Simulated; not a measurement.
# O2La2S, PBE with spin-orbit coupling: a self-consistent calculation at fixed positions

Program: an electronic-structure code (development build), plane waves with its own PAW datasets. The cell is strained, with displaced atoms. It was generated, and needn't be a real material.

## Input

Lengths are in Å, energies in eV and positions fractional. Keys for the starting density, mixing and convergence are left out.

```yaml
crystal:
  lattice:
    - [4.083056, -0.030942, -0.016227]
    - [-2.068325, 3.590764, -0.100304]
    - [-0.027809, -0.214543, 6.959336]
  atoms:
    - { symbol: O, position: [0.69029, 0.303742, 0.661004] }
    - { symbol: O, position: [0.325447, 0.656495, 0.383299] }
    - { symbol: La, position: [0.649776, 0.331232, 0.28727] }
    - { symbol: La, position: [0.402614, 0.649745, 0.7059] }
    - { symbol: S, position: [0.036176, 0.048836, 0.941553] }
kpoints:
  mp_grid: { grid: [5, 5, 3], shift: [0.5, 0.5, 0.5] }
magnetization:
  noncollinear: true
  spin_orbit: true
scf:
  occupations: { method: fermi_dirac }
hamiltonian:
  pseudopotentials: { kind: paw_fr }
  xc: pbe
basis:
  ecutwfc: 420
```

## Result

- Free energy: -14557.0482 eV per cell, -2911.4096 eV per atom (its zero depends on the PAW datasets)
- Energy extrapolated to zero smearing: -14557.0481 eV per cell
- Valence electrons: 40
- k-points at the start of the run: 38
- Spin: spinor wavefunctions, with every site's spin moment under 0.01 μB

Electrons near each atom are the smooth valence density's integral over a sphere (radii in Å: O 0.95, La 1.40, S 1.32). The spheres may overlap, only waves up to 11 Å⁻¹ are summed, and the values aren't ionic charges.

| Atom | Electrons |
|---|---|
| O 1 | 5.66 |
| O 2 | 5.69 |
| La 3 | 8.15 |
| La 4 | 8.42 |
| S 5 | 5.38 |

Long-wave Fourier components of the smooth valence density, as the integral over the cell of the density times exp(-iG·r), in electrons:

| h k l | d, Å | Re | Im |
|---|---|---|---|
| 0 0 1 | 6.949 | -6.79 | 3.01 |
| 0 1 0 | 3.570 | -6.85 | -1.92 |
| 1 -1 0 | 3.568 | -4.94 | 1.94 |
| 1 0 0 | 3.521 | -8.09 | 0.57 |
| 0 0 2 | 3.475 | -7.87 | 2.23 |
| 0 1 -1 | 3.257 | 7.58 | -2.55 |
| 1 -1 1 | 3.204 | 3.97 | -0.01 |
| 1 0 -1 | 3.189 | 7.33 | -0.02 |
| 1 -1 -1 | 3.145 | 9.59 | -2.90 |
| 0 1 1 | 3.099 | 6.21 | -0.43 |
| 1 0 1 | 3.094 | 6.16 | 0.06 |
| 0 1 -2 | 2.570 | 8.44 | 1.36 |
| 1 0 -2 | 2.521 | 0.13 | -4.08 |
| 1 -1 2 | 2.518 | 0.25 | 2.86 |

This state isn't known to be the ground state.
